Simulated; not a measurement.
# Sm2Cr2O8, PBE: a self-consistent calculation at fixed positions

Program: an electronic-structure code (development build), plane waves with its own PAW datasets. The cell is strained, with displaced atoms. It was generated, and needn't be a real material.

## Input

Lengths are in Å, energies in eV and positions fractional. Keys for the starting density, mixing and convergence are left out.

```yaml
crystal:
  lattice:
    - [-3.717358, 3.661014, 3.142127]
    - [3.795507, -3.569597, 3.12699]
    - [3.774673, 3.626913, -3.037837]
  atoms:
    - { symbol: Sm, position: [0.000198, 0.991558, 0.00304] }
    - { symbol: Sm, position: [0.753171, 0.251659, 0.500749] }
    - { symbol: Cr, position: [0.500819, 0.498778, 0.007503] }
    - { symbol: Cr, position: [0.250329, 0.754008, 0.50494] }
    - { symbol: O, position: [0.511605, 0.33759, 0.184919] }
    - { symbol: O, position: [0.081545, 0.401531, 0.318103] }
    - { symbol: O, position: [0.159616, 0.338976, 0.826263] }
    - { symbol: O, position: [0.080224, 0.764951, 0.682254] }
    - { symbol: O, position: [0.230989, 0.917097, 0.316574] }
    - { symbol: O, position: [0.67567, 0.491007, 0.818588] }
    - { symbol: O, position: [0.600437, 0.914083, 0.680536] }
    - { symbol: O, position: [0.667838, 0.848207, 0.182647] }
kpoints:
  mp_grid: { grid: [4, 4, 4], shift: [0.5, 0.0, 0.0] }
magnetization:
  spin_polarized: false
scf:
  occupations: { method: fermi_dirac }
  lower_state_search: "off"
hamiltonian:
  pseudopotentials: { kind: paw }
  xc: pbe
basis:
  ecutwfc: 420
```

## Result

- Free energy: -27785.7273 eV per cell, -2315.4773 eV per atom (its zero depends on the PAW datasets)
- Energy extrapolated to zero smearing: -27784.9576 eV per cell
- Valence electrons: 108
- k-points at the start of the run: 32
- Spin: not polarised

Electrons near each atom are the smooth valence density's integral over a sphere (radii in Å: Sm 1.40, Cr 1.40, O 0.95). The spheres may overlap, only waves up to 11 Å⁻¹ are summed, and the values aren't ionic charges.

| Atom | Electrons |
|---|---|
| Sm 1 | 13.67 |
| Sm 2 | 13.64 |
| Cr 3 | 16.12 |
| Cr 4 | 15.87 |
| O 5 | 5.78 |
| O 6 | 5.63 |
| O 7 | 5.70 |
| O 8 | 5.69 |
| O 9 | 5.72 |
| O 10 | 5.64 |
| O 11 | 5.68 |
| O 12 | 5.65 |

Long-wave Fourier components of the smooth valence density, as its integral over the cell times exp(-iG·r), in electrons:

| h k l | d, Å | Re | Im |
|---|---|---|---|
| 0 0 1 | 5.288 | 0.15 | -0.58 |
| 1 -1 0 | 5.210 | 0.57 | -0.98 |
| 0 1 0 | 4.884 | -1.88 | 2.67 |
| 1 0 0 | 4.819 | -1.11 | -1.49 |
| 1 0 -1 | 4.771 | -1.69 | 1.08 |
| 0 1 -1 | 4.685 | -1.40 | -1.39 |
| 1 -1 -1 | 3.784 | 48.4 | 0.86 |
| 1 -1 1 | 3.643 | 47.7 | -1.56 |
| 1 1 -1 | 3.133 | -0.20 | 1.66 |
| 0 1 1 | 3.018 | -8.64 | -7.12 |
| 1 0 1 | 2.966 | -7.65 | 7.60 |
| 1 -2 0 | 2.956 | -8.22 | 6.76 |
| 2 -1 -1 | 2.936 | -7.02 | -8.93 |
| 1 0 -2 | 2.932 | -7.07 | -8.54 |

This state isn't known to be the ground state.
